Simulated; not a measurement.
# ScO3, r2SCAN: a self-consistent calculation at fixed positions

Program: an electronic-structure code (development build), plane waves with its own PAW datasets. The system is an isolated atom, molecule or cluster in a periodic box.

## Input

Lengths are in Å, energies in eV and positions fractional. Keys for the starting density, mixing and convergence are left out.

```yaml
crystal:
  lattice:
    - [11.920229, 0.0, 0.0]
    - [0.0, 12.789292, 0.0]
    - [0.0, 0.0, 11.869405]
  atoms:
    - { symbol: Sc, position: [0.43385652, 0.521313429, 0.550813138] }
    - { symbol: O, position: [0.417477946, 0.61957185, 0.409911599] }
    - { symbol: O, position: [0.591836125, 0.530193549, 0.590088401] }
    - { symbol: O, position: [0.408163875, 0.38042815, 0.488459235] }
kpoints:
  mp_grid: { grid: [1, 1, 1], shift: [0.0, 0.0, 0.0] }
magnetization:
  spin_polarized: false
scf:
  occupations: { method: fermi_dirac }
  lower_state_search: "off"
hamiltonian:
  pseudopotentials: { kind: paw }
  xc: r2scan
total_charge: -1
basis:
  ecutwfc: 500
```

## Result

- Free energy: -3843.0066 eV per cell, -960.7517 eV per atom (its zero depends on the PAW datasets)
- Energy extrapolated to zero smearing: -3842.8489 eV per cell
- Valence electrons: 30
- k-points at the start of the run: 1
- Spin: not polarised

Electrons near each atom are the smooth valence density's integral over a sphere (radii in Å: Sc 1.40, O 0.95). The spheres may overlap, only waves up to 11 Å⁻¹ are summed, and the values aren't ionic charges.

| Atom | Electrons |
|---|---|
| Sc 1 | 9.99 |
| O 2 | 5.38 |
| O 3 | 5.46 |
| O 4 | 5.44 |

Long-wave Fourier components of the smooth valence density, as its integral over the cell times exp(-iG·r), in electrons:

| h k l | d, Å | Re | Im |
|---|---|---|---|
| 0 1 0 | 12.789 | -25.5 | 2.48 |
| 1 0 0 | 11.920 | -25.3 | -7.04 |
| 0 0 1 | 11.869 | -26.6 | 2.51 |
| 1 1 0 | 8.720 | 21.2 | 2.82 |
| 1 -1 0 | 8.720 | 22.0 | 7.33 |
| 0 1 1 | 8.700 | 23.5 | -4.89 |
| 0 1 -1 | 8.700 | 21.5 | 1.90 |
| 1 0 1 | 8.411 | 19.8 | 4.55 |
| 1 0 -1 | 8.411 | 25.1 | 8.90 |
| 1 1 1 | 7.027 | -17.2 | -1.79 |
| 1 1 -1 | 7.027 | -19.7 | -5.26 |
| 1 -1 1 | 7.027 | -16.8 | -2.27 |
| 1 -1 -1 | 7.027 | -22.7 | -10.5 |
| 0 2 0 | 6.395 | 14.9 | -4.53 |

This state isn't known to be the ground state.
